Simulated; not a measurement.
# Na2I2Sc, r2SCAN with spin-orbit coupling: a self-consistent calculation at fixed positions

Program: an electronic-structure code (development build), plane waves with its own PAW datasets. The cell is a crystal's, with a point defect. It was generated, and needn't be a real material.

## Input

Lengths are in Å, energies in eV and positions fractional. Keys for the starting density, mixing and convergence are left out.

```yaml
crystal:
  lattice:
    - [-6.858376, 3.251514, 3.216537]
    - [3.544574, 0.129457, 3.317852]
    - [3.64079, 3.641477, 0.033241]
  atoms:
    - { symbol: Na, position: [0.014572, 0.901512, 0.048995] }
    - { symbol: Na, position: [0.509163, 0.431783, 0.52463] }
    - { symbol: I, position: [0.256098, 0.750209, 0.699751] }
    - { symbol: I, position: [0.722107, 0.211035, 0.231949] }
    - { symbol: Sc, position: [0.894479, 0.686082, 0.568314] }
kpoints:
  mp_grid: { grid: [3, 5, 4], shift: [0.5, 0.5, 0.5] }
magnetization:
  noncollinear: true
  spin_orbit: true
scf:
  occupations: { method: methfessel_paxton, width: 0.0361 }
hamiltonian:
  pseudopotentials: { kind: paw_fr }
  xc: r2scan
basis:
  ecutwfc: 500
```

## Result

- Free energy: -20150.2799 eV per cell, -4030.0560 eV per atom (its zero depends on the PAW datasets)
- Energy extrapolated to zero smearing: -20150.2800 eV per cell
- Valence electrons: 63
- k-points at the start of the run: 30
- Spin: spinor wavefunctions, with every site's spin moment under 0.01 μB

Electrons near each atom are the smooth valence density's integral over a sphere (radii in Å: Na 1.40, I 1.40, Sc 1.40). The spheres may overlap, only waves up to 11 Å⁻¹ are summed, and the values aren't ionic charges.

| Atom | Electrons |
|---|---|
| Na 1 | 8.39 |
| Na 2 | 8.25 |
| I 3 | 15.15 |
| I 4 | 15.13 |
| Sc 5 | 9.60 |

Long-wave Fourier components of the smooth valence density, as its integral over the cell times exp(-iG·r), in electrons:

| h k l | d, Å | Re | Im |
|---|---|---|---|
| 1 0 0 | 7.679 | 4.51 | 5.60 |
| 1 -1 -1 | 4.310 | -3.14 | 5.22 |
| 0 0 1 | 4.279 | -10.1 | 1.79 |
| 0 1 1 | 4.079 | -9.77 | -11.9 |
| 1 0 -1 | 4.026 | -13.2 | -1.07 |
| 0 1 0 | 4.003 | -0.57 | 8.72 |
| 1 -1 0 | 3.893 | -10.4 | -14.2 |
| 2 0 0 | 3.839 | -7.35 | 1.97 |
| 1 0 1 | 3.504 | 28.4 | 0.58 |
| 2 -1 -1 | 3.503 | 27.7 | -8.90 |
| 1 1 0 | 3.284 | 27.2 | 13.3 |
| 1 1 1 | 3.158 | 6.39 | -4.09 |
| 2 0 -1 | 3.120 | 7.65 | -6.27 |
| 2 -1 0 | 3.108 | 6.05 | -5.09 |

A later search on this cell and these settings reached a state 58 meV per atom lower, so the state above isn't the ground state.
